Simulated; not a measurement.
# Zn2O8Al2, PBEsol: a self-consistent calculation at fixed positions

Program: an electronic-structure code (development build), plane waves with its own PAW datasets. The cell is a known structure type with other elements put in, at an estimated volume. It was generated, and needn't be a real material.

## Input

Lengths are in Å, energies in eV and positions fractional. Keys for the starting density, mixing and convergence are left out.

```yaml
crystal:
  lattice:
    - [3.342326, 5.212221, 0.0]
    - [3.342326, -5.212221, 0.0]
    - [3.157536, 0.0, -3.621846]
  atoms:
    - { symbol: Zn, position: [0.10545, 0.89455, 0.75] }
    - { symbol: Zn, position: [0.89455, 0.10545, 0.25] }
    - { symbol: O, position: [0.7884, 0.7234, 0.2032] }
    - { symbol: O, position: [0.2766, 0.2116, 0.2968] }
    - { symbol: O, position: [0.2116, 0.2766, 0.7968] }
    - { symbol: O, position: [0.7234, 0.7884, 0.7032] }
    - { symbol: O, position: [0.0534, 0.6358, 0.6583] }
    - { symbol: O, position: [0.3642, 0.9466, 0.8417] }
    - { symbol: O, position: [0.9466, 0.3642, 0.3417] }
    - { symbol: O, position: [0.6358, 0.0534, 0.1583] }
    - { symbol: Al, position: [0.62886, 0.37114, 0.75] }
    - { symbol: Al, position: [0.37114, 0.62886, 0.25] }
kpoints:
  mp_grid: { grid: [4, 4, 5], shift: [0.0, 0.0, 0.5] }
magnetization:
  spin_polarized: false
scf:
  occupations: { method: fermi_dirac }
  lower_state_search: "off"
hamiltonian:
  pseudopotentials: { kind: paw }
  xc: pbesol
basis:
  ecutwfc: 420
```

## Result

- Free energy: -12085.3451 eV per cell, -1007.1121 eV per atom (its zero depends on the PAW datasets)
- Energy extrapolated to zero smearing: -12085.1100 eV per cell
- Valence electrons: 78
- k-points at the start of the run: 27
- Spin: not polarised

Electrons near each atom are the smooth valence density's integral over a sphere (radii in Å: Zn 1.40, O 0.95, Al 1.40). The spheres may overlap, only waves up to 11 Å⁻¹ are summed, and the values aren't ionic charges.

| Atom | Electrons |
|---|---|
| Zn 1 | 13.30 |
| Zn 2 | 13.30 |
| O 3 | 5.52 |
| O 4 | 5.52 |
| O 5 | 5.52 |
| O 6 | 5.52 |
| O 7 | 5.54 |
| O 8 | 5.54 |
| O 9 | 5.54 |
| O 10 | 5.54 |
| Al 11 | 1.88 |
| Al 12 | 1.88 |

Long-wave Fourier components of the smooth valence density, as its integral over the cell times exp(-iG·r), in electrons:

| h k l | d, Å | Re | Im |
|---|---|---|---|
| 1 -1 0 | 5.212 | 5.85 | 0.00 |
| 0 1 0 | 4.537 | 17.7 | 0.00 |
| 1 0 0 | 4.537 | 17.7 | 0.00 |
| 0 1 1 | 4.352 | -11.8 | 0.00 |
| 1 0 1 | 4.352 | 11.8 | 0.00 |
| 1 -1 1 | 2.974 | 17.2 | 0.00 |
| 1 -1 -1 | 2.974 | -17.2 | 0.00 |
| 1 -2 0 | 2.861 | -12.4 | 0.00 |
| 2 -1 0 | 2.861 | -12.4 | 0.00 |
| 1 -2 -1 | 2.812 | -16.5 | 0.00 |
| 2 -1 1 | 2.812 | 16.5 | 0.00 |
| 0 2 1 | 2.811 | -15.6 | 0.00 |
| 2 0 1 | 2.811 | 15.6 | 0.00 |
| 2 -2 0 | 2.606 | 5.24 | 0.00 |

This state isn't known to be the ground state.
